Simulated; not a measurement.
# TaB2, PBE: a self-consistent calculation at fixed positions

Program: an electronic-structure code (development build), plane waves with its own PAW datasets. The cell is strained, with displaced atoms. It was generated, and needn't be a real material.

## Input

Lengths are in Å, energies in eV and positions fractional. Keys for the starting density, mixing and convergence are left out.

```yaml
crystal:
  lattice:
    - [3.054198, 0.06008, -0.004346]
    - [-1.475069, 2.615832, -0.000449]
    - [-0.00461, -0.003211, 3.266478]
  atoms:
    - { symbol: Ta, position: [0.003343, 0.016774, 0.974883] }
    - { symbol: B, position: [0.37318, 0.680324, 0.494432] }
    - { symbol: B, position: [0.696263, 0.296021, 0.517824] }
kpoints:
  mp_grid: { grid: [7, 7, 6], shift: [0.5, 0.0, 0.5] }
magnetization:
  spin_polarized: false
scf:
  occupations: { method: cold, width: 0.1826 }
  lower_state_search: "off"
hamiltonian:
  pseudopotentials: { kind: paw }
  xc: pbe
basis:
  ecutwfc: 420
```

## Result

- Free energy: -10245.4807 eV per cell, -3415.1602 eV per atom (its zero depends on the PAW datasets)
- Energy extrapolated to zero smearing: -10245.4810 eV per cell
- Valence electrons: 19
- k-points at the start of the run: 147
- Spin: not polarised

Electrons near each atom are the smooth valence density's integral over a sphere (radii in Å: Ta 1.40, B 1.15). The spheres may overlap, only waves up to 11 Å⁻¹ are summed, and the values aren't ionic charges.

| Atom | Electrons |
|---|---|
| Ta 1 | 11.81 |
| B 2 | 3.59 |
| B 3 | 3.65 |

Long-wave Fourier components of the smooth valence density, as the integral over the cell of the density times exp(-iG·r), in electrons:

| h k l | d, Å | Re | Im |
|---|---|---|---|
| 0 0 1 | 3.267 | 4.01 | 1.30 |
| 1 0 0 | 2.690 | 4.47 | 0.20 |
| 0 1 0 | 2.644 | 4.77 | -0.67 |
| 1 -1 0 | 2.600 | 4.09 | 0.91 |
| 1 0 -1 | 2.080 | 4.45 | -0.81 |
| 1 0 1 | 2.073 | 4.23 | 0.34 |
| 0 1 -1 | 2.057 | 3.80 | -0.90 |
| 0 1 1 | 2.053 | 4.11 | 0.22 |
| 1 -1 -1 | 2.036 | 4.21 | -0.44 |
| 1 -1 1 | 2.033 | 4.20 | 0.56 |
| 0 0 2 | 1.633 | 2.29 | 0.56 |
| 1 1 0 | 1.553 | 1.92 | -0.25 |
| 2 -1 0 | 1.526 | 1.77 | -0.04 |
| 1 -2 0 | 1.501 | 1.57 | 0.22 |

This state isn't known to be the ground state.
